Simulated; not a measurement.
# Ag2Ga2S4, r2SCAN: a self-consistent calculation at fixed positions

Program: an electronic-structure code (development build), plane waves with its own PAW datasets. The cell matches entry 1509348 of the Crystallography Open Database, at 0.974 times its volume per atom.

## Input

Lengths are in Å, energies in eV and positions fractional. Keys for the starting density, mixing and convergence are left out.

```yaml
crystal:
  lattice:
    - [-2.8459111, 2.8459111, 5.08428485]
    - [2.8459111, -2.8459111, 5.08428485]
    - [2.8459111, 2.8459111, -5.08428485]
  atoms:
    - { symbol: Ag, position: [0.0, 0.0, 0.0] }
    - { symbol: Ag, position: [0.75, 0.25, 0.5] }
    - { symbol: Ga, position: [0.5, 0.5, 0.0] }
    - { symbol: Ga, position: [0.25, 0.75, 0.5] }
    - { symbol: S, position: [0.375, 0.405, 0.53] }
    - { symbol: S, position: [0.595, 0.125, 0.97] }
    - { symbol: S, position: [0.875, 0.845, 0.47] }
    - { symbol: S, position: [0.155, 0.625, 0.03] }
kpoints:
  mp_grid: { grid: [4, 4, 5], shift: [0.0, 0.0, 0.5] }
magnetization:
  spin_polarized: false
scf:
  occupations: { method: gaussian, width: 0.0105 }
hamiltonian:
  pseudopotentials: { kind: paw }
  xc: r2scan
basis:
  ecutwfc: 500
```

## Result

- Free energy: -26416.6513 eV per cell, -3302.0814 eV per atom (its zero depends on the PAW datasets)
- Energy extrapolated to zero smearing: -26416.6513 eV per cell
- Valence electrons: 88
- k-points at the start of the run: 27
- Spin: not polarised

Electrons near each atom are the smooth valence density's integral over a sphere (radii in Å: Ag 1.40, Ga 1.40, S 1.32). The spheres may overlap, only waves up to 11 Å⁻¹ are summed, and the values aren't ionic charges.

| Atom | Electrons |
|---|---|
| Ag 1 | 18.15 |
| Ag 2 | 18.15 |
| Ga 3 | 12.30 |
| Ga 4 | 12.30 |
| S 5 | 5.50 |
| S 6 | 5.50 |
| S 7 | 5.50 |
| S 8 | 5.50 |

Long-wave Fourier components of the smooth valence density, as its integral over the cell times exp(-iG·r), in electrons:

| h k l | d, Å | Re | Im |
|---|---|---|---|
| 0 1 0 | 4.967 | 3.97 | -3.97 |
| 0 1 -1 | 4.967 | 3.97 | 3.97 |
| 1 0 0 | 4.967 | 3.97 | 3.97 |
| 1 0 -1 | 4.967 | 3.97 | -3.97 |
| 0 2 -1 | 3.156 | 44.7 | -11.3 |
| 1 1 0 | 3.156 | 44.7 | 11.3 |
| 1 1 -2 | 3.156 | 44.7 | 11.3 |
| 2 0 -1 | 3.156 | 44.7 | -11.3 |
| 1 2 -2 | 2.912 | 4.25 | -4.25 |
| 1 2 -1 | 2.912 | 4.25 | 4.25 |
| 2 1 -2 | 2.912 | 4.25 | 4.25 |
| 2 1 -1 | 2.912 | 4.25 | -4.25 |
| 1 -1 1 | 2.846 | 32.7 | 0.00 |
| 1 -1 -1 | 2.846 | 32.7 | 0.00 |

This state isn't known to be the ground state.
